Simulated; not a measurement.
# Ag2F6Rb2, Hartree-Fock: a self-consistent calculation at fixed positions

Program: an electronic-structure code (development build), plane waves with its own PAW datasets. The cell is strained, with displaced atoms. It was generated, and needn't be a real material.

## Input

Lengths are in Å, energies in eV and positions fractional. Keys for the starting density, mixing and convergence are left out.

```yaml
crystal:
  lattice:
    - [-3.110802, 3.065155, 4.144007]
    - [3.037412, -3.013888, 4.05044]
    - [3.1959, 3.098986, -4.105527]
  atoms:
    - { symbol: Ag, position: [0.536803, 0.027388, 0.51798] }
    - { symbol: Ag, position: [0.998425, 0.490845, 0.452282] }
    - { symbol: F, position: [0.734879, 0.235649, 0.508921] }
    - { symbol: F, position: [0.243174, 0.677491, 0.435101] }
    - { symbol: Rb, position: [0.266986, 0.279641, 0.006308] }
    - { symbol: Rb, position: [0.763092, 0.76033, 0.99961] }
    - { symbol: F, position: [0.702947, 0.237264, 0.947552] }
    - { symbol: F, position: [0.256375, 0.315084, 0.472837] }
    - { symbol: F, position: [0.281422, 0.738475, 0.081912] }
    - { symbol: F, position: [0.793127, 0.750342, 0.540144] }
kpoints:
  mp_grid: { grid: [2, 2, 3], shift: [0, 0, 0] }
magnetization:
  spin_polarized: false
scf:
  occupations: { method: fermi_dirac }
hamiltonian:
  pseudopotentials: { kind: paw }
  xc: hf
basis:
  ecutwfc: 420
```

## Result

The hybrid ran on the mesh above. Its free energy and density were then corrected to a 4×4×4 mesh, by adding the change that a PBE run showed between the two meshes.

- Free energy: -26314.7938 eV per cell, -2631.4794 eV per atom (its zero depends on the PAW datasets)
- Valence electrons: 98
- k-points at the start of the run: 8
- Spin: not polarised

Electrons near each atom are the smooth valence density's integral over a sphere (radii in Å: Ag 1.40, F 0.96, Rb 1.40). The spheres may overlap, only waves up to 11 Å⁻¹ are summed, and the values aren't ionic charges.

| Atom | Electrons |
|---|---|
| Ag 1 | 18.56 |
| Ag 2 | 18.77 |
| F 3 | 6.94 |
| F 4 | 6.90 |
| Rb 5 | 7.49 |
| Rb 6 | 7.46 |
| F 7 | 6.86 |
| F 8 | 6.91 |
| F 9 | 6.83 |
| F 10 | 6.86 |

Long-wave Fourier components of the smooth valence density, as the integral over the cell of the density times exp(-iG·r), in electrons:

| h k l | d, Å | Re | Im |
|---|---|---|---|
| 1 0 -1 | 5.003 | 7.07 | 2.60 |
| 1 0 0 | 4.955 | -1.26 | 3.17 |
| 0 1 0 | 4.917 | -6.38 | -3.44 |
| 0 1 -1 | 4.894 | -1.04 | -4.78 |
| 0 0 1 | 4.443 | -31.0 | -5.87 |
| 1 -1 0 | 4.322 | -30.7 | 5.44 |
| 1 1 -1 | 4.096 | 28.9 | -8.53 |
| 1 -1 -1 | 3.115 | 20.5 | -8.94 |
| 1 -1 1 | 3.081 | 26.0 | 1.89 |
| 1 1 -2 | 3.017 | -21.6 | 15.6 |
| 1 1 0 | 3.006 | -21.6 | 14.8 |
| 2 0 -1 | 3.006 | -21.6 | 3.56 |
| 0 2 -1 | 2.942 | -23.2 | 5.13 |
| 1 0 -2 | 2.668 | -3.63 | -3.49 |

This state isn't known to be the ground state.
